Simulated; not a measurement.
# FeBaSe2O8, r2SCAN: a self-consistent calculation at fixed positions

Program: an electronic-structure code (development build), plane waves with its own PAW datasets. The cell is a known structure type with other elements put in, at an estimated volume. It was generated, and needn't be a real material.

## Input

Lengths are in Å, energies in eV and positions fractional. Keys for the starting density, mixing and convergence are left out.

```yaml
crystal:
  lattice:
    - [4.16541875, 2.63302288, 0.0]
    - [4.16541875, -2.63302288, 0.0]
    - [0.68759058, 0.0, -8.02038231]
  atoms:
    - { symbol: Fe, position: [0.0, 0.0, 0.0] }
    - { symbol: Ba, position: [0.0, 0.0, 0.5] }
    - { symbol: Se, position: [0.3701, 0.3701, 0.798] }
    - { symbol: Se, position: [0.6299, 0.6299, 0.202] }
    - { symbol: O, position: [0.2371, 0.2371, 0.9374] }
    - { symbol: O, position: [0.7629, 0.7629, 0.0626] }
    - { symbol: O, position: [0.3128, 0.3128, 0.6298] }
    - { symbol: O, position: [0.6872, 0.6872, 0.3702] }
    - { symbol: O, position: [0.7066, 0.2416, 0.8193] }
    - { symbol: O, position: [0.7584, 0.2934, 0.1807] }
    - { symbol: O, position: [0.2934, 0.7584, 0.1807] }
    - { symbol: O, position: [0.2416, 0.7066, 0.8193] }
kpoints:
  mp_grid: { grid: [4, 4, 3], shift: [0.0, 0.0, 0.0] }
magnetization:
  spin_polarized: false
scf:
  occupations: { method: cold, width: 0.1642 }
  lower_state_search: "off"
hamiltonian:
  pseudopotentials: { kind: paw }
  xc: r2scan
basis:
  ecutwfc: 500
```

## Result

- Free energy: -25944.5770 eV per cell, -2162.0481 eV per atom (its zero depends on the PAW datasets)
- Energy extrapolated to zero smearing: -25944.5770 eV per cell
- Valence electrons: 106
- k-points at the start of the run: 17
- Spin: not polarised

Electrons near each atom are the smooth valence density's integral over a sphere (radii in Å: Fe 1.40, Ba 1.40, Se 1.40, O 0.95). The spheres may overlap, only waves up to 11 Å⁻¹ are summed, and the values aren't ionic charges.

| Atom | Electrons |
|---|---|
| Fe 1 | 15.86 |
| Ba 2 | 7.28 |
| Se 3 | 21.07 |
| Se 4 | 21.07 |
| O 5 | 6.09 |
| O 6 | 6.09 |
| O 7 | 6.14 |
| O 8 | 6.14 |
| O 9 | 6.07 |
| O 10 | 6.07 |
| O 11 | 6.07 |
| O 12 | 6.07 |

Long-wave Fourier components of the smooth valence density, as its integral over the cell times exp(-iG·r), in electrons:

| h k l | d, Å | Re | Im |
|---|---|---|---|
| 0 0 1 | 8.020 | 28.4 | 0.00 |
| 0 1 0 | 4.447 | -3.85 | 0.00 |
| 1 0 0 | 4.447 | -3.85 | 0.00 |
| 1 1 0 | 4.150 | 19.0 | 0.00 |
| 0 0 2 | 4.010 | -8.69 | 0.00 |
| 0 1 1 | 3.967 | 33.5 | 0.00 |
| 1 0 1 | 3.967 | 33.5 | 0.00 |
| 1 1 1 | 3.822 | -22.2 | 0.00 |
| 0 1 -1 | 3.816 | -22.2 | 0.00 |
| 1 0 -1 | 3.816 | -22.2 | 0.00 |
| 1 1 -1 | 3.564 | 43.2 | 0.00 |
| 0 1 2 | 3.048 | 35.8 | 0.00 |
| 1 0 2 | 3.048 | 35.8 | 0.00 |
| 1 1 2 | 3.015 | -10.1 | 0.00 |

This state isn't known to be the ground state.
